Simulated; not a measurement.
# Rb2Ti4, a composed functional: a self-consistent calculation at fixed positions

Program: an electronic-structure code (development build), plane waves with its own PAW datasets. The cell is a known structure type with other elements put in, at an estimated volume. It was generated, and needn't be a real material.

## Input

Lengths are in Å, energies in eV and positions fractional. Keys for the starting density, mixing and convergence are left out.

```yaml
crystal:
  lattice:
    - [0.0, 4.16618908, 4.16618908]
    - [4.16618908, 0.0, 4.16618908]
    - [4.16618908, 4.16618908, 0.0]
  atoms:
    - { symbol: Rb, position: [0.0, 0.0, 0.0] }
    - { symbol: Rb, position: [0.25, 0.25, 0.25] }
    - { symbol: Ti, position: [0.625, 0.625, 0.625] }
    - { symbol: Ti, position: [0.125, 0.625, 0.625] }
    - { symbol: Ti, position: [0.625, 0.625, 0.125] }
    - { symbol: Ti, position: [0.625, 0.125, 0.625] }
kpoints:
  mp_grid: { grid: [2, 2, 2], shift: [0, 0, 0] }
magnetization:
  spin_polarized: false
scf:
  occupations: { method: fermi_dirac, width: 0.0186 }
hamiltonian:
  pseudopotentials: { kind: paw }
  xc: { exchange: pbesol, correlation: pbesol, exx: { coeff: 0.351 } }
basis:
  ecutwfc: 420
```

## Result

The hybrid ran on the mesh above. Its free energy and density were then corrected to a 4×4×4 mesh, by adding the change that a PBEsol run showed between the two meshes.

- Free energy: -16404.4280 eV per cell, -2734.0713 eV per atom (its zero depends on the PAW datasets)
- Valence electrons: 66
- k-points at the start of the run: 3
- Spin: not polarised

Electrons near each atom are the smooth valence density's integral over a sphere (radii in Å: Rb 1.40, Ti 1.40). The spheres may overlap, only waves up to 11 Å⁻¹ are summed, and the values aren't ionic charges.

| Atom | Electrons |
|---|---|
| Rb 1 | 7.58 |
| Rb 2 | 7.58 |
| Ti 3 | 10.71 |
| Ti 4 | 10.71 |
| Ti 5 | 10.71 |
| Ti 6 | 10.71 |

Long-wave Fourier components of the smooth valence density, as its integral over the cell times exp(-iG·r), in electrons:

| h k l | d, Å | Re | Im |
|---|---|---|---|
| 0 0 1 | 4.811 | -7.31 | 7.31 |
| 0 1 0 | 4.811 | -7.31 | 7.31 |
| 1 0 0 | 4.811 | -7.31 | 7.31 |
| 1 1 1 | 4.811 | -7.31 | -7.31 |
| 0 1 -1 | 2.946 | 8.40 | 0.00 |
| 1 0 -1 | 2.946 | 8.40 | 0.00 |
| 1 1 2 | 2.946 | 8.40 | 0.00 |
| 1 2 1 | 2.946 | 8.40 | 0.00 |
| 1 -1 0 | 2.946 | 8.40 | 0.00 |
| 2 1 1 | 2.946 | 8.40 | 0.00 |
| 0 1 2 | 2.512 | 11.7 | 11.7 |
| 0 2 1 | 2.512 | 11.7 | 11.7 |
| 1 0 2 | 2.512 | 11.7 | 11.7 |
| 1 1 -1 | 2.512 | 11.7 | -11.7 |

This state isn't known to be the ground state.
